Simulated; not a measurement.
# LaAuGa3, PBE: a self-consistent calculation at fixed positions

Program: an electronic-structure code (development build), plane waves with its own PAW datasets. The cell is a known structure type with other elements put in, then strained and with its atoms displaced. It was generated, and needn't be a real material.

## Input

Lengths are in Å, energies in eV and positions fractional. Keys for the starting density, mixing and convergence are left out.

```yaml
crystal:
  lattice:
    - [-0.035044, 4.307955, -0.012963]
    - [4.252788, -0.035044, -0.059447]
    - [2.181369, 2.152265, -5.379495]
  atoms:
    - { symbol: La, position: [0.106469, 0.089705, 0.735261] }
    - { symbol: Au, position: [0.48243, 0.433736, 0.995024] }
    - { symbol: Ga, position: [0.87685, 0.374382, 0.261402] }
    - { symbol: Ga, position: [0.371463, 0.880665, 0.185952] }
    - { symbol: Ga, position: [0.759802, 0.757557, 0.480182] }
kpoints:
  mp_grid: { grid: [5, 5, 4], shift: [0.5, 0.5, 0.5] }
magnetization:
  spin_polarized: false
scf:
  occupations: { method: fermi_dirac }
  lower_state_search: "off"
hamiltonian:
  pseudopotentials: { kind: paw }
  xc: pbe
basis:
  ecutwfc: 420
```

## Result

- Free energy: -30750.4538 eV per cell, -6150.0908 eV per atom (its zero depends on the PAW datasets)
- Energy extrapolated to zero smearing: -30750.4242 eV per cell
- Valence electrons: 69
- k-points at the start of the run: 50
- Spin: not polarised

Electrons near each atom are the smooth valence density's integral over a sphere (radii in Å: La 1.40, Au 1.40, Ga 1.40). The spheres may overlap, only waves up to 11 Å⁻¹ are summed, and the values aren't ionic charges.

| Atom | Electrons |
|---|---|
| La 1 | 8.21 |
| Au 2 | 18.24 |
| Ga 3 | 12.32 |
| Ga 4 | 12.60 |
| Ga 5 | 12.28 |

Long-wave Fourier components of the smooth valence density, as its integral over the cell times exp(-iG·r), in electrons:

| h k l | d, Å | Re | Im |
|---|---|---|---|
| 0 0 1 | 5.342 | 7.77 | -15.0 |
| 1 0 1 | 4.004 | -13.3 | -11.7 |
| 0 1 1 | 3.988 | -6.76 | -7.70 |
| 1 0 0 | 3.986 | -8.68 | 4.91 |
| 0 1 0 | 3.913 | -7.28 | 1.19 |
| 1 -1 0 | 3.051 | 6.14 | -4.54 |
| 1 1 1 | 3.001 | 5.04 | 5.25 |
| 0 1 2 | 2.768 | -7.72 | 1.33 |
| 1 0 2 | 2.753 | -22.6 | 11.8 |
| 1 0 -1 | 2.736 | -17.6 | -14.0 |
| 0 1 -1 | 2.693 | -9.60 | -12.5 |
| 0 0 2 | 2.671 | 1.28 | -2.71 |
| 1 -1 -1 | 2.667 | -1.58 | -21.8 |
| 1 1 2 | 2.643 | -6.06 | 21.5 |

This state isn't known to be the ground state.
